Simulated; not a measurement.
# Ni4B4, PBEsol: a self-consistent calculation at fixed positions

Program: an electronic-structure code (development build), plane waves with its own PAW datasets. The cell is a known structure type with other elements put in, at an estimated volume. It was generated, and needn't be a real material.

## Input

Lengths are in Å, energies in eV and positions fractional. Keys for the starting density, mixing and convergence are left out.

```yaml
crystal:
  lattice:
    - [5.25585556, 0.0, 0.0]
    - [0.0, 2.81240141, 0.0]
    - [0.0, 0.0, 3.91813518]
  atoms:
    - { symbol: Ni, position: [0.17588, 0.25, 0.12083], spin: 2, spin_axis: [0.39458, 0.69032, 0.60643] }
    - { symbol: Ni, position: [0.32412, 0.75, 0.62083], spin: 2, spin_axis: [0.15264, -0.75378, -0.63915] }
    - { symbol: Ni, position: [0.67588, 0.25, 0.37917], spin: 2, spin_axis: [0.90026, -0.35663, -0.24971] }
    - { symbol: Ni, position: [0.82412, 0.75, 0.87917], spin: 2, spin_axis: [-0.59083, -0.77402, 0.22763] }
    - { symbol: B, position: [0.0341, 0.25, 0.6128] }
    - { symbol: B, position: [0.4659, 0.75, 0.1128] }
    - { symbol: B, position: [0.5341, 0.25, 0.8872] }
    - { symbol: B, position: [0.9659, 0.75, 0.3872] }
kpoints:
  mp_grid: { grid: [4, 6, 5], shift: [0.0, 0.5, 0.5] }
magnetization:
  noncollinear: true
  spin_orbit: false
scf:
  occupations: { method: fermi_dirac }
hamiltonian:
  pseudopotentials: { kind: paw }
  xc: pbesol
basis:
  ecutwfc: 420
```

## Result

- Free energy: -23832.4637 eV per cell, -2979.0580 eV per atom (its zero depends on the PAW datasets)
- Energy extrapolated to zero smearing: -23832.4099 eV per cell
- Valence electrons: 84
- k-points at the start of the run: 60
- Spin: spinor wavefunctions, with every site's spin moment under 0.01 μB

Electrons near each atom are the smooth valence density's integral over a sphere (radii in Å: Ni 1.38, B 1.15). The spheres may overlap, only waves up to 11 Å⁻¹ are summed, and the values aren't ionic charges.

| Atom | Electrons |
|---|---|
| Ni 1 | 18.82 |
| Ni 2 | 18.82 |
| Ni 3 | 18.82 |
| Ni 4 | 18.82 |
| B 5 | 3.66 |
| B 6 | 3.66 |
| B 7 | 3.66 |
| B 8 | 3.66 |

Long-wave Fourier components of the smooth valence density, as the integral over the cell of the density times exp(-iG·r), in electrons:

| h k l | d, Å | Re | Im |
|---|---|---|---|
| 1 0 1 | 3.141 | 13.7 | 0.00 |
| 1 0 -1 | 3.141 | 13.7 | 0.00 |
| 2 0 0 | 2.628 | -26.2 | 0.00 |
| 0 1 1 | 2.285 | -29.8 | 0.00 |
| 0 1 -1 | 2.285 | 29.8 | 0.00 |
| 2 0 1 | 2.183 | -24.0 | 0.00 |
| 2 0 -1 | 2.183 | 24.0 | 0.00 |
| 1 1 1 | 2.095 | -27.7 | 0.00 |
| 1 1 -1 | 2.095 | -27.7 | 0.00 |
| 1 -1 1 | 2.095 | 27.7 | 0.00 |
| 1 -1 -1 | 2.095 | 27.7 | 0.00 |
| 0 0 2 | 1.959 | 2.57 | 0.00 |
| 2 1 0 | 1.920 | -33.0 | 0.00 |
| 2 -1 0 | 1.920 | 33.0 | 0.00 |

This state isn't known to be the ground state.
